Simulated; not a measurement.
# O4CaGeLi2, a composed functional: a self-consistent calculation at fixed positions

Program: an electronic-structure code (development build), plane waves with its own PAW datasets. The cell is strained, with displaced atoms. It was generated, and needn't be a real material.

## Input

Lengths are in Å, energies in eV and positions fractional. Keys for the starting density, mixing and convergence are left out.

```yaml
crystal:
  lattice:
    - [-2.565441, 2.636733, 3.327891]
    - [2.553068, -2.60389, 3.292644]
    - [2.517189, 2.555639, -3.302289]
  atoms:
    - { symbol: O, position: [0.346284, 0.341353, 0.386229] }
    - { symbol: O, position: [0.716634, 0.145881, 0.107801] }
    - { symbol: O, position: [0.945635, 0.905627, 0.590972] }
    - { symbol: O, position: [0.051832, 0.670905, 0.98379] }
    - { symbol: Ca, position: [0.475101, 0.46085, 0.969252] }
    - { symbol: Ge, position: [0.023928, 0.007702, 0.018064] }
    - { symbol: Li, position: [0.767072, 0.273959, 0.50548] }
    - { symbol: Li, position: [0.259435, 0.708906, 0.508278] }
kpoints:
  mp_grid: { grid: [5, 5, 5], shift: [0.0, 0.0, 0.0] }
magnetization:
  spin_polarized: false
scf:
  occupations: { method: fermi_dirac, width: 0.0615 }
  lower_state_search: "off"
hamiltonian:
  pseudopotentials: { kind: paw }
  xc: { exchange: r2scan, correlation: pbesol }
basis:
  ecutwfc: 500
```

## Result

- Free energy: -8831.9966 eV per cell, -1103.9996 eV per atom (its zero depends on the PAW datasets)
- Energy extrapolated to zero smearing: -8831.9966 eV per cell
- Valence electrons: 54
- k-points at the start of the run: 63
- Spin: not polarised

Electrons near each atom are the smooth valence density's integral over a sphere (radii in Å: O 0.95, Ca 1.40, Ge 1.40, Li 1.40). The spheres may overlap, only waves up to 11 Å⁻¹ are summed, and the values aren't ionic charges.

| Atom | Electrons |
|---|---|
| O 1 | 5.96 |
| O 2 | 5.80 |
| O 3 | 5.81 |
| O 4 | 5.94 |
| Ca 5 | 8.52 |
| Ge 6 | 15.88 |
| Li 7 | 4.60 |
| Li 8 | 3.57 |

Long-wave Fourier components of the smooth valence density, as the integral over the cell of the density times exp(-iG·r), in electrons:

| h k l | d, Å | Re | Im |
|---|---|---|---|
| 1 0 0 | 4.105 | 10.0 | -1.75 |
| 0 1 -1 | 4.066 | 11.0 | 0.67 |
| 1 0 -1 | 4.032 | 6.36 | -1.91 |
| 0 1 0 | 4.018 | 5.46 | -3.32 |
| 1 -1 0 | 3.662 | 14.5 | -3.82 |
| 0 0 1 | 3.594 | 13.4 | -3.06 |
| 1 1 -1 | 3.310 | 9.93 | 0.62 |
| 1 -1 1 | 2.596 | 6.26 | -0.94 |
| 1 -1 -1 | 2.535 | 2.58 | -3.50 |
| 2 0 -1 | 2.467 | 14.9 | -15.2 |
| 0 2 -1 | 2.444 | 14.6 | -12.3 |
| 1 1 0 | 2.440 | 18.5 | 13.7 |
| 1 1 -2 | 2.429 | 15.6 | 12.9 |
| 2 -1 0 | 2.204 | 1.37 | -9.78 |

This state isn't known to be the ground state.
